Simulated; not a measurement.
# Ru8B12, PBE: a self-consistent calculation at fixed positions

Program: an electronic-structure code (development build), plane waves with its own PAW datasets. The cell is a slab in vacuum. It was generated, and needn't be a real material.

## Input

Lengths are in Å, energies in eV and positions fractional. Keys for the starting density, mixing and convergence are left out.

```yaml
crystal:
  lattice:
    - [12.58823, 0.0, 0.0]
    - [0.045689, 2.866681, 0.0]
    - [0.0, 0.0, 13.775351]
  atoms:
    - { symbol: Ru, position: [0.136675, 0.495537, 0.063154] }
    - { symbol: Ru, position: [0.137101, 0.001142, 0.246896] }
    - { symbol: Ru, position: [0.636701, 0.997615, 0.123944] }
    - { symbol: Ru, position: [0.63834, 0.484741, 0.305317] }
    - { symbol: Ru, position: [0.356686, 0.489826, 0.05947] }
    - { symbol: Ru, position: [0.357464, 0.006743, 0.246138] }
    - { symbol: Ru, position: [0.857117, 0.996572, 0.125044] }
    - { symbol: Ru, position: [0.856964, 0.471786, 0.307684] }
    - { symbol: B, position: [0.970254, 0.508443, 0.064657] }
    - { symbol: B, position: [0.971844, 0.998372, 0.245853] }
    - { symbol: B, position: [0.46816, 0.989415, 0.123768] }
    - { symbol: B, position: [0.46764, 0.501862, 0.30137] }
    - { symbol: B, position: [0.524627, 0.496665, 0.061674] }
    - { symbol: B, position: [0.52465, 0.990444, 0.244671] }
    - { symbol: B, position: [0.026484, 0.984959, 0.120505] }
    - { symbol: B, position: [0.026254, 0.481638, 0.304092] }
    - { symbol: B, position: [0.750993, 0.490097, 0.060555] }
    - { symbol: B, position: [0.743259, 0.974381, 0.242583] }
    - { symbol: B, position: [0.245688, 0.991877, 0.122159] }
    - { symbol: B, position: [0.244279, 0.492694, 0.305514] }
kpoints:
  mp_grid: { grid: [2, 6, 1], shift: [0.5, 0.5, 0.0] }
magnetization:
  spin_polarized: false
scf:
  occupations: { method: fermi_dirac }
  lower_state_search: "off"
hamiltonian:
  pseudopotentials: { kind: paw }
  xc: pbe
basis:
  ecutwfc: 420
```

## Result

- Free energy: -48894.2620 eV per cell, -2444.7131 eV per atom (its zero depends on the PAW datasets)
- Energy extrapolated to zero smearing: -48894.0973 eV per cell
- Valence electrons: 164
- k-points at the start of the run: 6
- Spin: not polarised

Electrons near each atom are the smooth valence density's integral over a sphere (radii in Å: Ru 1.40, B 1.15). The spheres may overlap, only waves up to 11 Å⁻¹ are summed, and the values aren't ionic charges.

| Atom | Electrons |
|---|---|
| Ru 1 | 15.54 |
| Ru 2 | 15.84 |
| Ru 3 | 15.76 |
| Ru 4 | 15.49 |
| Ru 5 | 15.43 |
| Ru 6 | 15.78 |
| Ru 7 | 15.78 |
| Ru 8 | 15.39 |
| B 9 | 3.12 |
| B 10 | 3.50 |
| B 11 | 3.46 |
| B 12 | 3.13 |
| B 13 | 3.04 |
| B 14 | 3.53 |
| B 15 | 3.53 |
| B 16 | 3.13 |
| B 17 | 2.74 |
| B 18 | 3.26 |
| B 19 | 3.20 |
| B 20 | 2.82 |

Long-wave Fourier components of the smooth valence density, as its integral over the cell times exp(-iG·r), in electrons:

| h k l | d, Å | Re | Im |
|---|---|---|---|
| 0 0 1 | 13.775 | 52.5 | -120 |
| 1 0 0 | 12.587 | 0.18 | -0.09 |
| 1 0 1 | 9.292 | 5.13 | -11.8 |
| 1 0 -1 | 9.292 | -5.28 | -11.4 |
| 0 0 2 | 6.888 | -37.8 | -40.2 |
| 2 0 0 | 6.293 | -12.4 | -0.67 |
| 1 0 2 | 6.042 | -7.14 | -8.80 |
| 1 0 -2 | 6.042 | 7.29 | -8.61 |
| 2 0 1 | 5.724 | -4.58 | 8.95 |
| 2 0 -1 | 5.724 | -2.93 | -9.36 |
| 2 0 2 | 4.646 | 2.33 | 3.54 |
| 2 0 -2 | 4.646 | 3.65 | -2.06 |
| 0 0 3 | 4.592 | 15.7 | -4.51 |
| 1 0 3 | 4.314 | 4.76 | -3.37 |

This state isn't known to be the ground state.
